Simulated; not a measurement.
# CH2, PBE: a self-consistent calculation at fixed positions

Program: an electronic-structure code (development build), plane waves with its own PAW datasets. The cell is a known structure type with other elements put in, then strained and with its atoms displaced. It was generated, and needn't be a real material.

## Input

Lengths are in Å, energies in eV and positions fractional. Keys for the starting density, mixing and convergence are left out.

```yaml
crystal:
  lattice:
    - [-0.003433, 2.040221, 2.065749]
    - [2.037719, -0.006804, 2.069119]
    - [2.029067, 2.03494, 0.001848]
  atoms:
    - { symbol: C, position: [0.993169, 0.969752, 0.998226] }
    - { symbol: H, position: [0.248948, 0.256949, 0.202505] }
    - { symbol: H, position: [0.760163, 0.726872, 0.733687] }
kpoints:
  mp_grid: { grid: [7, 7, 7], shift: [0.0, 0.5, 0.0] }
magnetization:
  spin_polarized: false
scf:
  occupations: { method: cold, width: 0.0197 }
  lower_state_search: "off"
hamiltonian:
  pseudopotentials: { kind: paw }
  xc: pbe
basis:
  ecutwfc: 420
```

## Result

- Free energy: -276.6953 eV per cell, -92.2318 eV per atom (its zero depends on the PAW datasets)
- Energy extrapolated to zero smearing: -276.6952 eV per cell
- Valence electrons: 6
- k-points at the start of the run: 172
- Spin: not polarised

Electrons near each atom are the smooth valence density's integral over a sphere (radii in Å: C 1.06, H 0.66). The spheres may overlap, only waves up to 11 Å⁻¹ are summed, and the values aren't ionic charges.

| Atom | Electrons |
|---|---|
| C 1 | 3.27 |
| H 2 | 0.52 |
| H 3 | 0.52 |

Long-wave Fourier components of the smooth valence density, as the integral over the cell of the density times exp(-iG·r), in electrons:

| h k l | d, Å | Re | Im |
|---|---|---|---|
| 0 1 0 | 2.371 | 1.45 | 0.29 |
| 1 0 0 | 2.366 | 1.57 | 0.06 |
| 1 1 1 | 2.361 | 1.45 | 0.36 |
| 0 0 1 | 2.358 | 1.62 | 0.04 |
| 1 1 0 | 2.067 | 0.42 | 0.27 |
| 1 0 1 | 2.041 | 0.45 | -0.07 |
| 0 1 1 | 2.035 | 0.43 | 0.05 |
| 0 1 -1 | 1.453 | 0.68 | -0.01 |
| 1 2 1 | 1.452 | 0.63 | 0.22 |
| 2 1 1 | 1.452 | 0.66 | 0.15 |
| 1 0 -1 | 1.448 | 0.68 | -0.08 |
| 1 -1 0 | 1.445 | 0.67 | -0.07 |
| 1 1 2 | 1.437 | 0.62 | 0.23 |
| 1 2 0 | 1.245 | 0.16 | 0.06 |

This state isn't known to be the ground state.
